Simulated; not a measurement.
# HgCl2, r2SCAN: a self-consistent calculation at fixed positions

Program: an electronic-structure code (development build), plane waves with its own PAW datasets. The cell is a known structure type with other elements put in, at an estimated volume, with no exact symmetry. It was generated, and needn't be a real material.

## Input

Lengths are in Å, energies in eV and positions fractional. Keys for the starting density, mixing and convergence are left out.

```yaml
crystal:
  lattice:
    - [3.87678044, -0.09950053, 0.07105064]
    - [-2.02455974, 3.47523684, -0.08925095]
    - [0.1706076, -2.38245949, 6.4178655]
  atoms:
    - { symbol: Hg, position: [0.931352, 0.962026, 0.009412] }
    - { symbol: Cl, position: [0.199515, 0.435891, 0.690405] }
    - { symbol: Cl, position: [0.660761, 0.473588, 0.274339] }
kpoints:
  mp_grid: { grid: [6, 6, 3], shift: [0.5, 0.5, 0.0] }
magnetization:
  spin_polarized: false
scf:
  occupations: { method: fermi_dirac }
  lower_state_search: "off"
hamiltonian:
  pseudopotentials: { kind: paw }
  xc: r2scan
basis:
  ecutwfc: 500
```

## Result

- Free energy: -15996.3648 eV per cell, -5332.1216 eV per atom (its zero depends on the PAW datasets)
- Energy extrapolated to zero smearing: -15996.3647 eV per cell
- Valence electrons: 34
- k-points at the start of the run: 54
- Spin: not polarised

Electrons near each atom are the smooth valence density's integral over a sphere (radii in Å: Hg 1.40, Cl 1.28). The spheres may overlap, only waves up to 11 Å⁻¹ are summed, and the values aren't ionic charges.

| Atom | Electrons |
|---|---|
| Hg 1 | 18.23 |
| Cl 2 | 6.05 |
| Cl 3 | 6.08 |

Long-wave Fourier components of the smooth valence density, as the integral over the cell of the density times exp(-iG·r), in electrons:

| h k l | d, Å | Re | Im |
|---|---|---|---|
| 0 0 1 | 6.377 | 14.4 | -1.32 |
| 0 1 -1 | 3.385 | 14.1 | 4.20 |
| 1 -1 0 | 3.362 | 15.1 | 2.89 |
| 1 -1 1 | 3.289 | 5.69 | -0.28 |
| 1 0 0 | 3.260 | 11.2 | 5.13 |
| 0 1 0 | 3.191 | 5.53 | 0.98 |
| 0 0 2 | 3.188 | 6.52 | -3.04 |
| 1 0 -1 | 3.104 | 4.91 | 3.87 |
| 0 1 -2 | 2.822 | 16.9 | 4.52 |
| 1 -1 -1 | 2.736 | 16.4 | 3.11 |
| 1 0 1 | 2.736 | 15.8 | 7.31 |
| 1 -1 2 | 2.620 | 12.4 | 1.35 |
| 0 1 1 | 2.513 | 12.1 | 2.58 |
| 1 0 -2 | 2.480 | 11.7 | 6.08 |

This state isn't known to be the ground state.
